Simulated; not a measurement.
# La2Mg5, r2SCAN: a self-consistent calculation at fixed positions

Program: an electronic-structure code (development build), plane waves with its own PAW datasets. The cell is a crystal's, with a point defect. It was generated, and needn't be a real material.

## Input

Lengths are in Å, energies in eV and positions fractional. Keys for the starting density, mixing and convergence are left out.

```yaml
crystal:
  lattice:
    - [-3.783452, 0.005804, 3.791604]
    - [3.793529, -0.019712, 3.801682]
    - [-0.025516, 7.62177, -0.013908]
  atoms:
    - { symbol: La, position: [0.96617, 0.972372, 0.983687] }
    - { symbol: La, position: [0.482445, 0.505998, 0.485727] }
    - { symbol: Mg, position: [0.99233, 0.964395, 0.51544] }
    - { symbol: Mg, position: [0.539788, 0.551842, 0.032342] }
    - { symbol: Mg, position: [0.474809, 0.990126, 0.732384] }
    - { symbol: Mg, position: [0.065031, 0.493117, 0.730624] }
    - { symbol: Mg, position: [0.497253, 0.985369, 0.202053] }
kpoints:
  mp_grid: { grid: [4, 4, 3], shift: [0.0, 0.5, 0.5] }
magnetization:
  spin_polarized: false
scf:
  occupations: { method: fermi_dirac }
  lower_state_search: "off"
hamiltonian:
  pseudopotentials: { kind: paw }
  xc: r2scan
basis:
  ecutwfc: 500
```

## Result

- Free energy: -22160.3799 eV per cell, -3165.7686 eV per atom (its zero depends on the PAW datasets)
- Energy extrapolated to zero smearing: -22160.3036 eV per cell
- Valence electrons: 72
- k-points at the start of the run: 24
- Spin: not polarised

Electrons near each atom are the smooth valence density's integral over a sphere (radii in Å: La 1.40, Mg 1.40). The spheres may overlap, only waves up to 11 Å⁻¹ are summed, and the values aren't ionic charges.

| Atom | Electrons |
|---|---|
| La 1 | 8.20 |
| La 2 | 8.17 |
| Mg 3 | 8.79 |
| Mg 4 | 8.85 |
| Mg 5 | 8.89 |
| Mg 6 | 8.92 |
| Mg 7 | 8.96 |

Long-wave Fourier components of the smooth valence density, as its integral over the cell times exp(-iG·r), in electrons:

| h k l | d, Å | Re | Im |
|---|---|---|---|
| 0 0 1 | 7.622 | 0.46 | 8.74 |
| 0 1 0 | 5.370 | 8.77 | 7.35 |
| 1 0 0 | 5.356 | -9.15 | -1.61 |
| 0 1 -1 | 4.405 | -1.17 | 6.04 |
| 1 0 1 | 4.387 | -1.22 | 15.1 |
| 1 0 -1 | 4.378 | -10.4 | -6.65 |
| 0 1 1 | 4.375 | 0.43 | -2.35 |
| 0 0 2 | 3.811 | 3.93 | -10.6 |
| 1 1 0 | 3.797 | 1.85 | 0.53 |
| 1 -1 0 | 3.788 | 3.73 | 3.51 |
| 1 1 -1 | 3.403 | 1.06 | 2.58 |
| 1 -1 1 | 3.401 | -2.24 | -6.38 |
| 1 1 1 | 3.393 | -4.95 | -12.5 |
| 1 -1 -1 | 3.383 | 1.16 | 8.77 |

This state isn't known to be the ground state.
